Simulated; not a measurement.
# BrAg, a composed functional: a self-consistent calculation at fixed positions

Program: an electronic-structure code (development build), plane waves with its own PAW datasets. The cell matches entry 1509151 of the Crystallography Open Database, at 0.981 times its volume per atom.

## Input

Lengths are in Å, energies in eV and positions fractional. Keys for the starting density, mixing and convergence are left out.

```yaml
crystal:
  lattice:
    - [0.0, 2.85189388, 2.85189388]
    - [2.85189388, 0.0, 2.85189388]
    - [2.85189388, 2.85189388, 0.0]
  atoms:
    - { symbol: Br, position: [0.5, 0.5, 0.5] }
    - { symbol: Ag, position: [0.0, 0.0, 0.0] }
kpoints:
  mp_grid: { grid: [6, 6, 6], shift: [0.0, 0.0, 0.0] }
magnetization:
  spin_polarized: false
scf:
  occupations: { method: fermi_dirac, width: 0.0854 }
  lower_state_search: "off"
hamiltonian:
  pseudopotentials: { kind: paw }
  xc:
    exchange: { pbe: { weight: 1.0, kappa: 1.151, mu: 0.2152 } }
    correlation: lda
basis:
  ecutwfc: 420
```

## Result

- Free energy: -10470.0218 eV per cell, -5235.0109 eV per atom (its zero depends on the PAW datasets)
- Energy extrapolated to zero smearing: -10470.0217 eV per cell
- Valence electrons: 26
- k-points at the start of the run: 16
- Spin: not polarised

Electrons near each atom are the smooth valence density's integral over a sphere (radii in Å: Br 1.40, Ag 1.40). The spheres may overlap, only waves up to 11 Å⁻¹ are summed, and the values aren't ionic charges.

| Atom | Electrons |
|---|---|
| Br 1 | 6.16 |
| Ag 2 | 17.92 |

Long-wave Fourier components of the smooth valence density, as its integral over the cell times exp(-iG·r), in electrons:

| h k l | d, Å | Re | Im |
|---|---|---|---|
| 0 1 0 | 3.293 | 10.1 | 0.00 |
| 1 0 0 | 3.293 | 10.1 | 0.00 |
| 0 0 1 | 3.293 | 10.1 | 0.00 |
| 1 1 1 | 3.293 | 10.1 | 0.00 |
| 0 1 1 | 2.852 | 14.9 | 0.00 |
| 1 0 1 | 2.852 | 14.9 | 0.00 |
| 1 1 0 | 2.852 | 14.9 | 0.00 |
| 0 1 -1 | 2.017 | 9.38 | 0.00 |
| 1 0 -1 | 2.017 | 9.38 | 0.00 |
| 1 1 2 | 2.017 | 9.38 | 0.00 |
| 1 2 1 | 2.017 | 9.38 | 0.00 |
| 1 -1 0 | 2.017 | 9.38 | 0.00 |
| 2 1 1 | 2.017 | 9.38 | 0.00 |
| 0 2 1 | 1.720 | 6.51 | 0.00 |

This state isn't known to be the ground state.
